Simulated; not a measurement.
# Rb2I6S4, a composed functional: a self-consistent calculation at fixed positions

Program: an electronic-structure code (development build), plane waves with its own PAW datasets. The cell is a known structure type with other elements put in, at an estimated volume. It was generated, and needn't be a real material.

## Input

Lengths are in Å, energies in eV and positions fractional. Keys for the starting density, mixing and convergence are left out.

```yaml
crystal:
  lattice:
    - [0.0, 4.80157, 0.0]
    - [9.023808, -2.400785, 0.0]
    - [3.855279, 0.0, -9.432971]
  atoms:
    - { symbol: Rb, position: [0.1354, 0.2708, 0.9574] }
    - { symbol: Rb, position: [0.8646, 0.7292, 0.0426] }
    - { symbol: I, position: [0.5942, 0.1884, 0.3623] }
    - { symbol: I, position: [0.4058, 0.8116, 0.6377] }
    - { symbol: I, position: [0.689, 0.378, 0.5705] }
    - { symbol: I, position: [0.311, 0.622, 0.4295] }
    - { symbol: I, position: [0.0609, 0.1218, 0.5968] }
    - { symbol: I, position: [0.9391, 0.8782, 0.4032] }
    - { symbol: S, position: [0.477, 0.954, 0.2485] }
    - { symbol: S, position: [0.523, 0.046, 0.7515] }
    - { symbol: S, position: [0.1921, 0.3842, 0.3247] }
    - { symbol: S, position: [0.8079, 0.6158, 0.6753] }
kpoints:
  mp_grid: { grid: [4, 2, 2], shift: [0.0, 0.0, 0.5] }
magnetization:
  spin_polarized: false
scf:
  occupations: { method: gaussian, width: 0.0137 }
  lower_state_search: "off"
hamiltonian:
  pseudopotentials: { kind: paw }
  xc: { exchange: { b88: 0.61, rpw86: 0.39 }, correlation: pbe }
basis:
  ecutwfc: 420
```

## Result

- Free energy: -55493.1229 eV per cell, -4624.4269 eV per atom (its zero depends on the PAW datasets)
- Energy extrapolated to zero smearing: -55493.1204 eV per cell
- Valence electrons: 144
- k-points at the start of the run: 8
- Spin: not polarised

Electrons near each atom are the smooth valence density's integral over a sphere (radii in Å: Rb 1.40, I 1.40, S 1.32). The spheres may overlap, only waves up to 11 Å⁻¹ are summed, and the values aren't ionic charges.

| Atom | Electrons |
|---|---|
| Rb 1 | 7.42 |
| Rb 2 | 7.42 |
| I 3 | 15.00 |
| I 4 | 15.00 |
| I 5 | 15.01 |
| I 6 | 15.01 |
| I 7 | 15.02 |
| I 8 | 15.02 |
| S 9 | 5.14 |
| S 10 | 5.14 |
| S 11 | 5.13 |
| S 12 | 5.13 |

Long-wave Fourier components of the smooth valence density, as its integral over the cell times exp(-iG·r), in electrons:

| h k l | d, Å | Re | Im |
|---|---|---|---|
| 0 0 1 | 9.433 | -65.2 | 0.00 |
| 0 1 0 | 8.353 | 12.1 | 0.00 |
| 0 1 1 | 7.914 | -3.59 | 0.00 |
| 0 1 -1 | 5.332 | -3.75 | 0.00 |
| 0 1 2 | 4.995 | -9.38 | 0.00 |
| 0 0 2 | 4.716 | 18.4 | 0.00 |
| 1 0 0 | 4.615 | -4.68 | 0.00 |
| 1 -1 0 | 4.615 | -4.68 | 0.00 |
| 0 2 1 | 4.501 | -0.16 | 0.00 |
| 1 0 1 | 4.328 | 9.44 | 0.00 |
| 1 -1 -1 | 4.328 | 9.45 | 0.00 |
| 0 2 0 | 4.176 | -19.5 | 0.00 |
| 1 0 -1 | 3.984 | 7.74 | 0.00 |
| 1 -1 1 | 3.984 | 7.74 | 0.00 |

This state isn't known to be the ground state.
